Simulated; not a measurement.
# F6CoSn, r2SCAN: a self-consistent calculation at fixed positions

Program: an electronic-structure code (development build), plane waves with its own PAW datasets. The cell is a slab in vacuum. It was generated, and needn't be a real material.

## Input

Lengths are in Å, energies in eV and positions fractional. Keys for the starting density, mixing and convergence are left out.

```yaml
crystal:
  lattice:
    - [5.159726, 0.0, 0.0]
    - [0.183848, 7.541274, 0.0]
    - [0.0, 0.0, 18.69436657]
  atoms:
    - { symbol: F, position: [0.934957, 0.008516, 0.50826006] }
    - { symbol: F, position: [0.344667, 0.841813, 0.45468243] }
    - { symbol: F, position: [0.444948, 0.103465, 0.5350876] }
    - { symbol: F, position: [0.545935, 0.455589, 0.49286782] }
    - { symbol: F, position: [0.13262, 0.639988, 0.54531757] }
    - { symbol: F, position: [0.053423, 0.366134, 0.45804789] }
    - { symbol: Co, position: [0.740934, 0.726866, 0.50021692] }
    - { symbol: Sn, position: [0.738732, 0.236554, 0.49992841] }
kpoints:
  mp_grid: { grid: [4, 3, 1], shift: [0.5, 0.0, 0.0] }
magnetization:
  spin_polarized: false
scf:
  occupations: { method: fermi_dirac }
  lower_state_search: "off"
hamiltonian:
  pseudopotentials: { kind: paw }
  xc: r2scan
efield:
  axis: 3
  dipole_correction: true
basis:
  ecutwfc: 500
```

## Result

- Free energy: -16020.1147 eV per cell, -2002.5143 eV per atom (its zero depends on the PAW datasets)
- Energy extrapolated to zero smearing: -16019.9977 eV per cell
- Valence electrons: 73
- k-points at the start of the run: 6
- Spin: not polarised

Electrons near each atom are the smooth valence density's integral over a sphere (radii in Å: F 0.96, Co 1.39, Sn 1.40). The spheres may overlap, only waves up to 11 Å⁻¹ are summed, and the values aren't ionic charges.

| Atom | Electrons |
|---|---|
| F 1 | 6.67 |
| F 2 | 6.55 |
| F 3 | 6.67 |
| F 4 | 6.71 |
| F 5 | 6.57 |
| F 6 | 6.63 |
| Co 7 | 15.49 |
| Sn 8 | 12.42 |

Long-wave Fourier components of the smooth valence density, as the integral over the cell of the density times exp(-iG·r), in electrons:

| h k l | d, Å | Re | Im |
|---|---|---|---|
| 0 0 1 | 18.694 | -71.3 | -0.24 |
| 0 0 2 | 9.347 | 66.4 | 0.41 |
| 0 1 0 | 7.541 | -0.75 | 3.38 |
| 0 1 1 | 6.994 | 0.32 | -2.49 |
| 0 1 -1 | 6.994 | 1.09 | -3.95 |
| 0 0 3 | 6.231 | -59.0 | -0.46 |
| 0 1 2 | 5.869 | 0.16 | 1.31 |
| 0 1 -2 | 5.869 | -1.28 | 4.26 |
| 1 0 0 | 5.158 | -1.04 | 14.8 |
| 1 0 1 | 4.972 | 0.82 | -15.3 |
| 1 0 -1 | 4.972 | 1.43 | -15.1 |
| 0 1 3 | 4.804 | -0.59 | 0.07 |
| 0 1 -3 | 4.804 | 1.31 | -4.41 |
| 0 0 4 | 4.674 | 50.1 | 0.38 |

This state isn't known to be the ground state. Spin polarisation was switched off, and a magnetic state may lie much lower.
